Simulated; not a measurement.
# F6KRb2Bi, BLYP: a self-consistent calculation at fixed positions

Program: an electronic-structure code (development build), plane waves with its own PAW datasets. The cell is strained, with displaced atoms. It was generated, and needn't be a real material.

## Input

Lengths are in Å, energies in eV and positions fractional. Keys for the starting density, mixing and convergence are left out.

```yaml
crystal:
  lattice:
    - [0.005253, 4.513145, 4.588377]
    - [4.676979, -0.232449, 4.826078]
    - [4.5529, 4.626768, -0.10837]
  atoms:
    - { symbol: F, position: [0.778134, 0.223699, 0.226819] }
    - { symbol: F, position: [0.213624, 0.754022, 0.265319] }
    - { symbol: F, position: [0.25343, 0.766091, 0.751083] }
    - { symbol: F, position: [0.768981, 0.236925, 0.760285] }
    - { symbol: F, position: [0.228771, 0.217802, 0.743427] }
    - { symbol: F, position: [0.763967, 0.765302, 0.221748] }
    - { symbol: K, position: [0.521385, 0.488824, 0.505141] }
    - { symbol: Rb, position: [0.256629, 0.247062, 0.252009] }
    - { symbol: Rb, position: [0.755773, 0.768129, 0.752218] }
    - { symbol: Bi, position: [0.003803, 0.999525, 0.01888] }
kpoints:
  mp_grid: { grid: [4, 3, 4], shift: [0.0, 0.5, 0.0] }
magnetization:
  spin_polarized: false
scf:
  occupations: { method: fermi_dirac, width: 0.0158 }
  lower_state_search: "off"
hamiltonian:
  pseudopotentials: { kind: paw }
  xc: blyp
basis:
  ecutwfc: 420
```

## Result

- Free energy: -25402.2944 eV per cell, -2540.2294 eV per atom (its zero depends on the PAW datasets)
- Energy extrapolated to zero smearing: -25402.2944 eV per cell
- Valence electrons: 84
- k-points at the start of the run: 26
- Spin: not polarised

Electrons near each atom are the smooth valence density's integral over a sphere (radii in Å: F 0.96, K 1.40, Rb 1.40, Bi 1.40). The spheres may overlap, only waves up to 11 Å⁻¹ are summed, and the values aren't ionic charges.

| Atom | Electrons |
|---|---|
| F 1 | 6.76 |
| F 2 | 6.71 |
| F 3 | 6.69 |
| F 4 | 6.69 |
| F 5 | 6.71 |
| F 6 | 6.69 |
| K 7 | 7.95 |
| Rb 8 | 7.42 |
| Rb 9 | 7.42 |
| Bi 10 | 12.88 |

Long-wave Fourier components of the smooth valence density, as its integral over the cell times exp(-iG·r), in electrons:

| h k l | d, Å | Re | Im |
|---|---|---|---|
| 0 1 0 | 5.636 | 9.90 | -0.24 |
| 0 0 1 | 5.439 | 6.02 | -0.85 |
| 1 1 1 | 5.280 | 9.05 | -0.20 |
| 1 0 0 | 5.274 | 9.14 | 0.70 |
| 1 1 0 | 4.750 | 18.7 | -0.32 |
| 1 0 1 | 4.676 | 18.1 | -0.34 |
| 0 1 1 | 4.610 | 18.3 | -0.05 |
| 0 1 -1 | 3.460 | 12.7 | 0.26 |
| 1 2 1 | 3.353 | 13.2 | -5.30 |
| 1 -1 0 | 3.323 | 12.4 | -0.47 |
| 1 0 -1 | 3.266 | 11.8 | 4.45 |
| 1 1 2 | 3.244 | 10.9 | -0.42 |
| 2 1 1 | 3.218 | 12.2 | -7.87 |
| 1 2 0 | 2.941 | -1.33 | -0.73 |

This state isn't known to be the ground state.
